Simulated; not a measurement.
# As2ScCo2, a composed functional: a self-consistent calculation at fixed positions

Program: an electronic-structure code (development build), plane waves with its own PAW datasets. The cell is a known structure type with other elements put in, then strained and with its atoms displaced. It was generated, and needn't be a real material.

## Input

Lengths are in Å, energies in eV and positions fractional. Keys for the starting density, mixing and convergence are left out.

```yaml
crystal:
  lattice:
    - [4.048079, -0.000317, 0.001228]
    - [-2.024314, 3.513592, -0.000189]
    - [0.002069, 0.000826, 6.826652]
  atoms:
    - { symbol: As, position: [0.343553, 0.634039, 0.246004] }
    - { symbol: As, position: [0.635437, 0.281939, 0.725686] }
    - { symbol: Sc, position: [0.960681, 0.941631, 0.031089] }
    - { symbol: Co, position: [0.364011, 0.664303, 0.611105] }
    - { symbol: Co, position: [0.70976, 0.359931, 0.363515] }
kpoints:
  mp_grid: { grid: [5, 5, 3], shift: [0.0, 0.5, 0.5] }
magnetization:
  spin_polarized: false
scf:
  occupations: { method: cold, width: 0.0554 }
  lower_state_search: "off"
hamiltonian:
  pseudopotentials: { kind: paw }
  xc: { exchange: r2scan, correlation: pbe }
basis:
  ecutwfc: 500
```

## Result

- Free energy: -22131.3934 eV per cell, -4426.2787 eV per atom (its zero depends on the PAW datasets)
- Energy extrapolated to zero smearing: -22131.3939 eV per cell
- Valence electrons: 75
- k-points at the start of the run: 38
- Spin: not polarised

Electrons near each atom are the smooth valence density's integral over a sphere (radii in Å: As 1.40, Sc 1.40, Co 1.39). The spheres may overlap, only waves up to 11 Å⁻¹ are summed, and the values aren't ionic charges.

| Atom | Electrons |
|---|---|
| As 1 | 14.37 |
| As 2 | 14.19 |
| Sc 3 | 9.32 |
| Co 4 | 16.48 |
| Co 5 | 16.52 |

Long-wave Fourier components of the smooth valence density, as its integral over the cell times exp(-iG·r), in electrons:

| h k l | d, Å | Re | Im |
|---|---|---|---|
| 0 0 1 | 6.827 | -15.0 | -3.84 |
| 0 1 0 | 3.513 | -18.6 | 1.18 |
| 1 -1 0 | 3.508 | -14.6 | 2.98 |
| 1 0 0 | 3.507 | -18.9 | 3.76 |
| 0 0 2 | 3.413 | -14.5 | -6.47 |
| 0 1 1 | 3.124 | 19.9 | 7.68 |
| 0 1 -1 | 3.124 | 12.8 | -3.61 |
| 1 -1 1 | 3.121 | 17.3 | -3.46 |
| 1 0 1 | 3.121 | 15.2 | -5.79 |
| 1 -1 -1 | 3.120 | 12.8 | -0.06 |
| 1 0 -1 | 3.119 | 15.7 | 4.67 |
| 0 1 2 | 2.449 | 28.4 | 3.73 |
| 0 1 -2 | 2.448 | -4.59 | 8.74 |
| 1 0 2 | 2.447 | -2.93 | 3.64 |

This state isn't known to be the ground state.
